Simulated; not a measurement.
# W2S2Cl2, HSE06: a self-consistent calculation at fixed positions

Program: an electronic-structure code (development build), plane waves with its own PAW datasets. The cell is a known structure type with other elements put in, at an estimated volume. It was generated, and needn't be a real material.

## Input

Lengths are in Å, energies in eV and positions fractional. Keys for the starting density, mixing and convergence are left out.

```yaml
crystal:
  lattice:
    - [3.881526, 0.0, 0.0]
    - [0.0, 3.881526, 0.0]
    - [0.0, 0.0, 7.059712]
  atoms:
    - { symbol: W, position: [0.75, 0.25, 0.0], spin: 1.0 }
    - { symbol: W, position: [0.25, 0.75, 0.0], spin: 1.0 }
    - { symbol: S, position: [0.25, 0.25, 0.6449] }
    - { symbol: S, position: [0.75, 0.75, 0.3551] }
    - { symbol: Cl, position: [0.25, 0.25, 0.22864] }
    - { symbol: Cl, position: [0.75, 0.75, 0.77136] }
kpoints:
  mp_grid: { grid: [3, 3, 2], shift: [0, 0, 0] }
magnetization:
  spin_polarized: true
scf:
  occupations: { method: fermi_dirac, width: 0.0598 }
hamiltonian:
  pseudopotentials: { kind: paw }
  xc: hse06
basis:
  ecutwfc: 420
```

## Result

The hybrid ran on the mesh above. Its free energy and density were then corrected to a 5×5×3 mesh, by adding the change that a PBE run showed between the two meshes.

- Free energy: -24729.1208 eV per cell, -4121.5201 eV per atom (its zero depends on the PAW datasets)
- Valence electrons: 54
- k-points at the start of the run: 6
- Spin: collinear
- Total spin moment of the cell: about -0.4 μB

Electrons near each atom are the smooth valence density's integral over a sphere (radii in Å: W 1.40, S 1.32, Cl 1.28). The spheres may overlap, only waves up to 11 Å⁻¹ are summed, and the values aren't ionic charges. The spin moments are the program's own, from other spheres that don't overlap.

| Atom | Electrons | Spin moment, μB |
|---|---|---|
| W 1 | 12.43 | -0.04 |
| W 2 | 12.43 | -0.04 |
| S 3 | 5.05 | -0.12 |
| S 4 | 5.05 | -0.12 |
| Cl 5 | 6.35 | -0.02 |
| Cl 6 | 6.35 | -0.02 |

Long-wave Fourier components of the smooth valence density, as its integral over the cell times exp(-iG·r), in electrons:

| h k l | d, Å | Re | Im |
|---|---|---|---|
| 0 0 1 | 7.060 | 19.6 | 0.00 |
| 0 0 2 | 3.530 | 7.57 | 0.00 |
| 0 1 1 | 3.401 | -2.80 | 0.00 |
| 0 1 -1 | 3.401 | 2.80 | 0.00 |
| 1 0 1 | 3.401 | -2.80 | 0.00 |
| 1 0 -1 | 3.401 | 2.80 | 0.00 |
| 1 1 0 | 2.745 | 2.87 | 0.00 |
| 1 -1 0 | 2.745 | -2.87 | 0.00 |
| 0 1 2 | 2.611 | -5.36 | 0.00 |
| 0 1 -2 | 2.611 | 5.36 | 0.00 |
| 1 0 2 | 2.611 | -5.36 | 0.00 |
| 1 0 -2 | 2.611 | 5.36 | 0.00 |
| 1 1 1 | 2.558 | 13.1 | 0.00 |
| 1 1 -1 | 2.558 | 13.1 | 0.00 |

This state isn't known to be the ground state.
